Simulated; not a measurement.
# Co2Mn4O8, PBE +U: a self-consistent calculation at fixed positions

Program: an electronic-structure code (development build), plane waves with its own PAW datasets. The cell is a known structure type with other elements put in, at an estimated volume. It was generated, and needn't be a real material.

## Input

Lengths are in Å, energies in eV and positions fractional. Keys for the starting density, mixing and convergence are left out.

```yaml
crystal:
  lattice:
    - [0.0, 3.95284207, 3.95284207]
    - [3.95284207, 0.0, 3.95284207]
    - [3.95284207, 3.95284207, 0.0]
  atoms:
    - { symbol: Co, position: [0.125, 0.125, 0.125], spin: 3.0 }
    - { symbol: Co, position: [0.875, 0.875, 0.875], spin: 3.0 }
    - { symbol: Mn, position: [0.5, 0.5, 0.5], spin: -4.5 }
    - { symbol: Mn, position: [0.0, 0.5, 0.5], spin: -4.5 }
    - { symbol: Mn, position: [0.5, 0.5, 0.0], spin: -4.5 }
    - { symbol: Mn, position: [0.5, 0.0, 0.5], spin: -4.5 }
    - { symbol: O, position: [0.2642, 0.2642, 0.2642] }
    - { symbol: O, position: [0.2926, 0.7358, 0.7358] }
    - { symbol: O, position: [0.2642, 0.2642, 0.7074] }
    - { symbol: O, position: [0.7358, 0.2926, 0.7358] }
    - { symbol: O, position: [0.7074, 0.2642, 0.2642] }
    - { symbol: O, position: [0.7358, 0.7358, 0.7358] }
    - { symbol: O, position: [0.2642, 0.7074, 0.2642] }
    - { symbol: O, position: [0.7358, 0.7358, 0.2926] }
kpoints:
  mp_grid: { grid: [4, 4, 4], shift: [0.0, 0.0, 0.0] }
magnetization:
  spin_polarized: true
scf:
  occupations: { method: gaussian, width: 0.0851 }
hamiltonian:
  pseudopotentials: { kind: paw }
  xc: pbe
  hubbard:
    projectors: all-electron-ortho-atomic
    sites:
      - { species: Co, l: d, u_eff: 5.34 }
      - { species: Mn, l: d, u_eff: 2.2 }
basis:
  ecutwfc: 420
```

## Result

- Free energy: -30375.5594 eV per cell, -2169.6828 eV per atom (its zero depends on the PAW datasets)
- Energy extrapolated to zero smearing: -30375.5594 eV per cell
- Valence electrons: 142
- k-points at the start of the run: 36 (the crystal's symmetry wasn't imposed)
- Spin: collinear
- Total spin moment of the cell: about -2.0 μB

Electrons near each atom are the smooth valence density's integral over a sphere (radii in Å: Co 1.39, Mn 1.40, O 0.95). The spheres may overlap, only waves up to 11 Å⁻¹ are summed, and the values aren't ionic charges. The spin moments are the program's own, from other spheres that don't overlap.

| Atom | Electrons | Spin moment, μB |
|---|---|---|
| Co 1 | 17.09 | 2.38 |
| Co 2 | 17.09 | 2.38 |
| Mn 3 | 16.49 | -1.55 |
| Mn 4 | 16.45 | -1.68 |
| Mn 5 | 16.47 | -1.66 |
| Mn 6 | 16.49 | -1.55 |
| O 7 | 5.91 | 0.02 |
| O 8 | 5.91 | 0.02 |
| O 9 | 5.91 | 0.02 |
| O 10 | 5.91 | 0.02 |
| O 11 | 5.91 | 0.02 |
| O 12 | 5.91 | 0.02 |
| O 13 | 5.91 | 0.02 |
| O 14 | 5.91 | 0.02 |

Long-wave Fourier components of the smooth valence density, as its integral over the cell times exp(-iG·r), in electrons:

| h k l | d, Å | Re | Im |
|---|---|---|---|
| 0 0 1 | 4.564 | -10.1 | 0.00 |
| 0 1 0 | 4.564 | -10.0 | 0.00 |
| 1 0 0 | 4.564 | -10.0 | 0.00 |
| 1 1 1 | 4.564 | 10.0 | 0.00 |
| 0 1 1 | 3.953 | -0.02 | 0.00 |
| 1 0 1 | 3.953 | 0.07 | 0.00 |
| 1 1 0 | 3.953 | 0.02 | 0.00 |
| 0 1 -1 | 2.795 | 25.1 | 0.00 |
| 1 0 -1 | 2.795 | 25.0 | 0.00 |
| 1 1 2 | 2.795 | -25.1 | 0.00 |
| 1 2 1 | 2.795 | -25.0 | 0.00 |
| 1 -1 0 | 2.795 | 25.1 | 0.00 |
| 2 1 1 | 2.795 | -25.1 | 0.00 |
| 0 1 2 | 2.384 | -31.8 | 0.00 |

This state isn't known to be the ground state.
